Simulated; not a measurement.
# Si4Cu4Nb3, r2SCAN: a self-consistent calculation at fixed positions

Program: an electronic-structure code (development build), plane waves with its own PAW datasets. The cell is a known structure type with other elements put in, then strained and with its atoms displaced. It was generated, and needn't be a real material.

## Input

Lengths are in Å, energies in eV and positions fractional. Keys for the starting density, mixing and convergence are left out.

```yaml
crystal:
  lattice:
    - [-0.151674, -0.077186, 3.923054]
    - [0.174592, -6.286013, 0.122194]
    - [6.469118, 2.998551, -2.274372]
  atoms:
    - { symbol: Si, position: [0.211721, 0.708609, 0.430412] }
    - { symbol: Si, position: [0.776629, 0.279659, 0.570637] }
    - { symbol: Cu, position: [0.315947, 0.160174, 0.660193] }
    - { symbol: Cu, position: [0.66021, 0.839965, 0.333052] }
    - { symbol: Cu, position: [0.32573, 0.500844, 0.661309] }
    - { symbol: Cu, position: [0.650248, 0.492875, 0.338492] }
    - { symbol: Si, position: [0.528219, 0.846719, 0.006824] }
    - { symbol: Si, position: [0.485675, 0.158925, 0.991058] }
    - { symbol: Nb, position: [0.110024, 0.126412, 0.256035] }
    - { symbol: Nb, position: [0.878273, 0.876987, 0.752058] }
    - { symbol: Nb, position: [0.008231, 0.49163, 0.99192] }
kpoints:
  mp_grid: { grid: [5, 3, 3], shift: [0.5, 0.0, 0.5] }
magnetization:
  spin_polarized: false
scf:
  occupations: { method: fermi_dirac }
  lower_state_search: "off"
hamiltonian:
  pseudopotentials: { kind: paw }
  xc: r2scan
basis:
  ecutwfc: 500
```

## Result

- Free energy: -42773.2915 eV per cell, -3888.4810 eV per atom (its zero depends on the PAW datasets)
- Energy extrapolated to zero smearing: -42773.2166 eV per cell
- Valence electrons: 131
- k-points at the start of the run: 23
- Spin: not polarised

Electrons near each atom are the smooth valence density's integral over a sphere (radii in Å: Si 1.40, Cu 1.40, Nb 1.40). The spheres may overlap, only waves up to 11 Å⁻¹ are summed, and the values aren't ionic charges.

| Atom | Electrons |
|---|---|
| Si 1 | 3.71 |
| Si 2 | 3.81 |
| Cu 3 | 19.28 |
| Cu 4 | 19.14 |
| Cu 5 | 19.13 |
| Cu 6 | 19.07 |
| Si 7 | 4.00 |
| Si 8 | 4.01 |
| Nb 9 | 11.25 |
| Nb 10 | 11.22 |
| Nb 11 | 11.10 |

Long-wave Fourier components of the smooth valence density, as its integral over the cell times exp(-iG·r), in electrons:

| h k l | d, Å | Re | Im |
|---|---|---|---|
| 0 0 1 | 6.458 | -25.8 | 0.23 |
| 0 1 0 | 5.778 | -9.89 | -1.54 |
| 0 1 -1 | 5.519 | -9.86 | 1.21 |
| 1 0 -1 | 3.829 | -13.9 | -1.91 |
| 1 0 0 | 3.664 | -13.6 | -2.15 |
| 0 1 1 | 3.651 | 14.5 | 0.23 |
| 0 1 -2 | 3.457 | 12.7 | -0.47 |
| 1 1 -1 | 3.385 | 29.6 | 3.07 |
| 1 -1 0 | 3.258 | 33.5 | 3.51 |
| 0 0 2 | 3.229 | -30.4 | 0.92 |
| 0 2 -1 | 3.137 | -10.7 | 0.40 |
| 1 1 -2 | 3.044 | -20.8 | -1.34 |
| 1 -1 -1 | 3.028 | -22.4 | 0.22 |
| 1 0 -2 | 3.016 | 51.0 | 1.20 |

This state isn't known to be the ground state.
